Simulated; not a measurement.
# YOs2Si2, PBE: a self-consistent calculation at fixed positions

Program: an electronic-structure code (development build), plane waves with its own PAW datasets. The cell is strained, with displaced atoms. It was generated, and needn't be a real material.

## Input

Lengths are in Å, energies in eV and positions fractional. Keys for the starting density, mixing and convergence are left out.

```yaml
crystal:
  lattice:
    - [-0.083229, 4.326975, -0.088599]
    - [4.141169, -0.083229, -0.001485]
    - [2.030709, 2.225683, -5.005857]
  atoms:
    - { symbol: "Y", position: [0.008171, 0.012275, 0.999528] }
    - { symbol: Os, position: [0.751125, 0.262438, 0.50633] }
    - { symbol: Os, position: [0.232202, 0.739323, 0.513373] }
    - { symbol: Si, position: [0.373284, 0.388694, 0.247847] }
    - { symbol: Si, position: [0.638467, 0.635239, 0.736572] }
kpoints:
  mp_grid: { grid: [5, 5, 4], shift: [0.5, 0.0, 0.5] }
magnetization:
  spin_polarized: false
scf:
  occupations: { method: gaussian, width: 0.05 }
  lower_state_search: "off"
hamiltonian:
  pseudopotentials: { kind: paw }
  xc: pbe
basis:
  ecutwfc: 420
```

## Result

- Free energy: -27892.4818 eV per cell, -5578.4964 eV per atom (its zero depends on the PAW datasets)
- Energy extrapolated to zero smearing: -27892.4795 eV per cell
- Valence electrons: 51
- k-points at the start of the run: 50
- Spin: not polarised

Electrons near each atom are the smooth valence density's integral over a sphere (radii in Å: Y 1.40, Os 1.40, Si 1.40). The spheres may overlap, only waves up to 11 Å⁻¹ are summed, and the values aren't ionic charges.

| Atom | Electrons |
|---|---|
| Y 1 | 8.80 |
| Os 2 | 15.02 |
| Os 3 | 15.01 |
| Si 4 | 3.79 |
| Si 5 | 4.09 |

Long-wave Fourier components of the smooth valence density, as its integral over the cell times exp(-iG·r), in electrons:

| h k l | d, Å | Re | Im |
|---|---|---|---|
| 0 0 1 | 4.958 | -17.9 | 1.63 |
| 1 0 1 | 4.023 | 3.21 | -0.37 |
| 1 0 0 | 3.903 | 5.58 | -0.18 |
| 0 1 1 | 3.822 | 5.30 | -0.52 |
| 0 1 0 | 3.817 | 2.38 | -0.31 |
| 1 -1 0 | 3.050 | -10.9 | -0.86 |
| 1 1 1 | 2.932 | -10.6 | -0.52 |
| 1 0 2 | 2.679 | 5.90 | -0.16 |
| 1 -1 1 | 2.630 | 20.1 | 0.08 |
| 0 1 2 | 2.585 | 4.83 | -0.23 |
| 0 1 -1 | 2.580 | 6.64 | -0.37 |
| 1 0 -1 | 2.574 | 4.01 | -0.46 |
| 1 -1 -1 | 2.566 | 19.1 | 1.91 |
| 1 1 2 | 2.557 | 19.1 | -1.66 |

This state isn't known to be the ground state.
